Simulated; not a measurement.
# Si4Nd2, PBE: a self-consistent calculation at fixed positions

Program: an electronic-structure code (development build), plane waves with its own PAW datasets. The cell is strained, with displaced atoms. It was generated, and needn't be a real material.

## Input

Lengths are in Å, energies in eV and positions fractional. Keys for the starting density, mixing and convergence are left out.

```yaml
crystal:
  lattice:
    - [-0.05141, 4.173277, 0.0106]
    - [4.193783, -0.05141, 0.003367]
    - [2.065633, 2.043451, -6.87263]
  atoms:
    - { symbol: Si, position: [0.41754, 0.428056, 0.173641] }
    - { symbol: Si, position: [0.161115, 0.66992, 0.653242] }
    - { symbol: Si, position: [0.319692, 0.812048, 0.342421] }
    - { symbol: Si, position: [0.596502, 0.566904, 0.838596] }
    - { symbol: Nd, position: [0.982892, 0.013702, 0.013056] }
    - { symbol: Nd, position: [0.748344, 0.253298, 0.49687] }
kpoints:
  mp_grid: { grid: [5, 5, 3], shift: [0.5, 0.0, 0.5] }
magnetization:
  spin_polarized: false
scf:
  occupations: { method: fermi_dirac }
  lower_state_search: "off"
hamiltonian:
  pseudopotentials: { kind: paw }
  xc: pbe
basis:
  ecutwfc: 420
```

## Result

- Free energy: -17205.9233 eV per cell, -2867.6539 eV per atom (its zero depends on the PAW datasets)
- Energy extrapolated to zero smearing: -17205.3945 eV per cell
- Valence electrons: 44
- k-points at the start of the run: 38
- Spin: not polarised

Electrons near each atom are the smooth valence density's integral over a sphere (radii in Å: Si 1.40, Nd 1.40). The spheres may overlap, only waves up to 11 Å⁻¹ are summed, and the values aren't ionic charges.

| Atom | Electrons |
|---|---|
| Si 1 | 3.61 |
| Si 2 | 3.64 |
| Si 3 | 3.74 |
| Si 4 | 3.52 |
| Nd 5 | 11.57 |
| Nd 6 | 11.59 |

Long-wave Fourier components of the smooth valence density, as its integral over the cell times exp(-iG·r), in electrons:

| h k l | d, Å | Re | Im |
|---|---|---|---|
| 0 0 1 | 6.880 | -0.46 | -1.39 |
| 0 1 0 | 4.013 | 4.81 | -6.09 |
| 0 1 1 | 4.009 | 5.76 | 4.03 |
| 1 0 0 | 3.998 | 5.56 | 6.47 |
| 1 0 1 | 3.987 | 5.32 | -4.78 |
| 0 0 2 | 3.440 | 12.5 | -0.86 |
| 0 1 -1 | 3.097 | 6.83 | 6.29 |
| 1 0 -1 | 3.094 | 6.64 | -5.19 |
| 0 1 2 | 3.092 | 6.88 | -8.26 |
| 1 0 2 | 3.079 | 6.29 | 6.00 |
| 1 -1 0 | 2.994 | -0.17 | 0.92 |
| 1 1 1 | 2.922 | -0.02 | -0.87 |
| 1 -1 -1 | 2.748 | 12.8 | 1.62 |
| 1 -1 1 | 2.743 | 13.4 | 0.86 |

This state isn't known to be the ground state.
